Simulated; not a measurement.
# TaAl3, PBE: a self-consistent calculation at fixed positions

Program: an electronic-structure code (development build), plane waves with its own PAW datasets. The cell is strained, with displaced atoms. It was generated, and needn't be a real material.

## Input

Lengths are in Å, energies in eV and positions fractional. Keys for the starting density, mixing and convergence are left out.

```yaml
crystal:
  lattice:
    - [0.004551, 3.81118, -0.035869]
    - [3.801176, 0.004551, 0.091813]
    - [1.800798, 1.94774, -4.157954]
  atoms:
    - { symbol: Ta, position: [0.516541, 0.493798, 0.992174] }
    - { symbol: Al, position: [0.019377, 0.959061, 0.987774] }
    - { symbol: Al, position: [0.828384, 0.278914, 0.462781] }
    - { symbol: Al, position: [0.231124, 0.753363, 0.512547] }
kpoints:
  mp_grid: { grid: [5, 5, 4], shift: [0.5, 0.0, 0.0] }
magnetization:
  spin_polarized: false
scf:
  occupations: { method: fermi_dirac }
  lower_state_search: "off"
hamiltonian:
  pseudopotentials: { kind: paw }
  xc: pbe
basis:
  ecutwfc: 420
```

## Result

- Free energy: -11545.3321 eV per cell, -2886.3330 eV per atom (its zero depends on the PAW datasets)
- Energy extrapolated to zero smearing: -11545.3214 eV per cell
- Valence electrons: 22
- k-points at the start of the run: 51
- Spin: not polarised

Electrons near each atom are the smooth valence density's integral over a sphere (radii in Å: Ta 1.40, Al 1.40). The spheres may overlap, only waves up to 11 Å⁻¹ are summed, and the values aren't ionic charges.

| Atom | Electrons |
|---|---|
| Ta 1 | 11.45 |
| Al 2 | 2.53 |
| Al 3 | 2.51 |
| Al 4 | 2.50 |

Long-wave Fourier components of the smooth valence density, as its integral over the cell times exp(-iG·r), in electrons:

| h k l | d, Å | Re | Im |
|---|---|---|---|
| 0 0 1 | 4.182 | 7.66 | 0.34 |
| 0 1 0 | 3.523 | -7.15 | -0.03 |
| 1 0 1 | 3.493 | -7.21 | 0.42 |
| 1 0 0 | 3.443 | -6.24 | 0.57 |
| 0 1 1 | 3.397 | -6.91 | -0.36 |
| 1 1 1 | 2.694 | 5.46 | 0.13 |
| 1 -1 0 | 2.686 | 5.35 | -0.89 |
| 1 -1 1 | 2.311 | 4.56 | -0.43 |
| 0 1 -1 | 2.301 | -4.31 | 0.06 |
| 1 1 0 | 2.287 | 4.38 | -0.29 |
| 1 0 2 | 2.271 | -4.24 | 0.03 |
| 1 1 2 | 2.244 | 4.19 | 0.14 |
| 1 0 -1 | 2.230 | -4.06 | 0.64 |
| 1 -1 -1 | 2.212 | 3.88 | -0.75 |

This state isn't known to be the ground state.
